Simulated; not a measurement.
# SnVFe2, PBE: a self-consistent calculation at fixed positions

Program: an electronic-structure code (development build), plane waves with its own PAW datasets. The cell is strained, with displaced atoms. It was generated, and needn't be a real material.

## Input

Lengths are in Å, energies in eV and positions fractional. Keys for the starting density, mixing and convergence are left out.

```yaml
crystal:
  lattice:
    - [0.060584, 2.971011, 2.968256]
    - [2.995679, 0.038996, 2.989844]
    - [2.975572, 2.972491, 0.059103]
  atoms:
    - { symbol: Sn, position: [0.984301, 0.007969, 0.993354] }
    - { symbol: V, position: [0.532465, 0.483799, 0.473794] }
    - { symbol: Fe, position: [0.246487, 0.259711, 0.22627] }
    - { symbol: Fe, position: [0.757694, 0.775264, 0.750033] }
kpoints:
  mp_grid: { grid: [5, 5, 5], shift: [0.0, 0.0, 0.0] }
magnetization:
  spin_polarized: false
scf:
  occupations: { method: fermi_dirac }
  lower_state_search: "off"
hamiltonian:
  pseudopotentials: { kind: paw }
  xc: pbe
basis:
  ecutwfc: 420
```

## Result

- Free energy: -17897.3491 eV per cell, -4474.3373 eV per atom (its zero depends on the PAW datasets)
- Energy extrapolated to zero smearing: -17897.2656 eV per cell
- Valence electrons: 59
- k-points at the start of the run: 63
- Spin: not polarised

Electrons near each atom are the smooth valence density's integral over a sphere (radii in Å: Sn 1.40, V 1.40, Fe 1.40). The spheres may overlap, only waves up to 11 Å⁻¹ are summed, and the values aren't ionic charges.

| Atom | Electrons |
|---|---|
| Sn 1 | 12.86 |
| V 2 | 12.53 |
| Fe 3 | 16.19 |
| Fe 4 | 16.21 |

Long-wave Fourier components of the smooth valence density, as the integral over the cell of the density times exp(-iG·r), in electrons:

| h k l | d, Å | Re | Im |
|---|---|---|---|
| 1 1 1 | 3.470 | -4.01 | 0.44 |
| 0 1 0 | 3.410 | 1.19 | -1.52 |
| 0 0 1 | 3.379 | 1.90 | -0.98 |
| 1 0 0 | 3.377 | 0.95 | 2.72 |
| 0 1 1 | 2.954 | -6.61 | 2.95 |
| 1 0 1 | 2.952 | -6.41 | -0.59 |
| 1 1 0 | 2.949 | -6.30 | 2.35 |
| 1 2 1 | 2.116 | 28.7 | -1.53 |
| 1 1 2 | 2.102 | 28.4 | 2.52 |
| 2 1 1 | 2.099 | 28.6 | -0.87 |
| 1 -1 0 | 2.074 | 28.3 | 0.72 |
| 0 1 -1 | 2.073 | 28.3 | -4.05 |
| 1 0 -1 | 2.059 | 28.0 | -3.30 |
| 1 2 2 | 1.803 | 3.96 | -1.61 |

This state isn't known to be the ground state. Spin polarisation was switched off, and a magnetic state may lie much lower.
